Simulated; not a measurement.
# Os2Ga4, r2SCAN: a self-consistent calculation at fixed positions

Program: an electronic-structure code (development build), plane waves with its own PAW datasets. The cell is disordered. It was generated, and needn't be a real material.

## Input

Lengths are in Å, energies in eV and positions fractional. Keys for the starting density, mixing and convergence are left out.

```yaml
crystal:
  lattice:
    - [4.141855, -0.391958, 0.547968]
    - [-0.673453, 4.971699, 0.894409]
    - [-0.053522, 0.393088, 4.409464]
  atoms:
    - { symbol: Os, position: [0.628689, 0.108271, 0.836822] }
    - { symbol: Os, position: [0.952829, 0.05604, 0.315248] }
    - { symbol: Ga, position: [0.464444, 0.38497, 0.350052] }
    - { symbol: Ga, position: [0.522383, 0.630977, 0.750288] }
    - { symbol: Ga, position: [0.03392, 0.57103, 0.51955] }
    - { symbol: Ga, position: [0.97952, 0.574811, 0.022009] }
kpoints:
  mp_grid: { grid: [5, 4, 4], shift: [0.0, 0.0, 0.5] }
magnetization:
  spin_polarized: false
scf:
  occupations: { method: cold, width: 0.0645 }
  lower_state_search: "off"
hamiltonian:
  pseudopotentials: { kind: paw }
  xc: r2scan
basis:
  ecutwfc: 500
```

## Result

- Free energy: -37950.2227 eV per cell, -6325.0371 eV per atom (its zero depends on the PAW datasets)
- Energy extrapolated to zero smearing: -37950.2231 eV per cell
- Valence electrons: 84
- k-points at the start of the run: 40
- Spin: not polarised

Electrons near each atom are the smooth valence density's integral over a sphere (radii in Å: Os 1.40, Ga 1.40). The spheres may overlap, only waves up to 11 Å⁻¹ are summed, and the values aren't ionic charges.

| Atom | Electrons |
|---|---|
| Os 1 | 14.92 |
| Os 2 | 14.92 |
| Ga 3 | 12.69 |
| Ga 4 | 12.81 |
| Ga 5 | 13.03 |
| Ga 6 | 12.80 |

Long-wave Fourier components of the smooth valence density, as its integral over the cell times exp(-iG·r), in electrons:

| h k l | d, Å | Re | Im |
|---|---|---|---|
| 0 1 0 | 4.776 | -13.8 | -1.81 |
| 0 0 1 | 4.208 | -4.85 | 1.17 |
| 1 0 0 | 4.052 | 3.15 | 10.0 |
| 0 1 1 | 3.747 | -5.37 | -0.72 |
| 1 -1 0 | 3.531 | -3.48 | 1.41 |
| 1 0 1 | 3.206 | -7.72 | -9.40 |
| 1 -1 -1 | 2.798 | -4.61 | 10.9 |
| 1 1 0 | 2.781 | 2.67 | 16.0 |
| 0 1 -1 | 2.780 | 13.2 | 4.19 |
| 1 1 1 | 2.706 | -2.67 | -8.95 |
| 1 0 -1 | 2.697 | 4.25 | 19.8 |
| 1 -1 1 | 2.620 | -15.0 | -13.5 |
| 0 2 1 | 2.400 | 13.6 | -11.6 |
| 0 2 0 | 2.388 | 16.6 | -23.7 |

This state isn't known to be the ground state.
